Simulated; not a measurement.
# Ni5Ce, HSE06: a self-consistent calculation at fixed positions

Program: an electronic-structure code (development build), plane waves with its own PAW datasets. The cell is strained, with displaced atoms. It was generated, and needn't be a real material.

## Input

Lengths are in Å, energies in eV and positions fractional. Keys for the starting density, mixing and convergence are left out.

```yaml
crystal:
  lattice:
    - [2.531377, 4.173366, -0.054295]
    - [-2.498302, 4.15427, -0.126338]
    - [0.059235, -0.085749, 4.005048]
  atoms:
    - { symbol: Ni, position: [0.509727, 0.503906, 0.490905] }
    - { symbol: Ni, position: [0.483052, 0.993553, 0.497813] }
    - { symbol: Ni, position: [0.99239, 0.505705, 0.484358] }
    - { symbol: Ce, position: [0.978535, 0.006859, 0.996178] }
    - { symbol: Ni, position: [0.339642, 0.322496, 0.984289] }
    - { symbol: Ni, position: [0.667415, 0.670988, 0.98901] }
kpoints:
  mp_grid: { grid: [3, 3, 3], shift: [0, 0, 0] }
magnetization:
  spin_polarized: false
scf:
  occupations: { method: fermi_dirac }
hamiltonian:
  pseudopotentials: { kind: paw }
  xc: hse06
basis:
  ecutwfc: 420
```

## Result

The hybrid ran on the mesh above. Its free energy and density were then corrected to a 4×4×5 mesh, by adding the change that a PBE run showed between the two meshes.

- Free energy: -35767.7404 eV per cell, -5961.2901 eV per atom (its zero depends on the PAW datasets)
- Valence electrons: 102
- k-points at the start of the run: 14
- Spin: not polarised

Electrons near each atom are the smooth valence density's integral over a sphere (radii in Å: Ni 1.38, Ce 1.40). The spheres may overlap, only waves up to 11 Å⁻¹ are summed, and the values aren't ionic charges.

| Atom | Electrons |
|---|---|
| Ni 1 | 17.96 |
| Ni 2 | 17.93 |
| Ni 3 | 17.91 |
| Ce 4 | 9.26 |
| Ni 5 | 17.90 |
| Ni 6 | 17.96 |

Long-wave Fourier components of the smooth valence density, as its integral over the cell times exp(-iG·r), in electrons:

| h k l | d, Å | Re | Im |
|---|---|---|---|
| 1 0 0 | 4.320 | -24.5 | 1.38 |
| 0 1 0 | 4.287 | -22.8 | 0.97 |
| 1 1 0 | 4.161 | -24.8 | -3.10 |
| 0 0 1 | 4.001 | -8.62 | 0.14 |
| 0 1 -1 | 2.997 | 5.08 | -2.80 |
| 1 1 -1 | 2.948 | 3.94 | 4.06 |
| 1 0 1 | 2.939 | 4.23 | -0.56 |
| 1 0 -1 | 2.931 | 3.42 | 2.33 |
| 0 1 1 | 2.858 | 5.59 | -0.77 |
| 1 1 1 | 2.824 | 2.69 | 3.25 |
| 1 -1 0 | 2.514 | 15.3 | -2.84 |
| 2 1 0 | 2.438 | 14.6 | 4.13 |
| 1 2 0 | 2.420 | 15.0 | -0.63 |
| 2 0 0 | 2.160 | 24.4 | 3.04 |

This state isn't known to be the ground state.
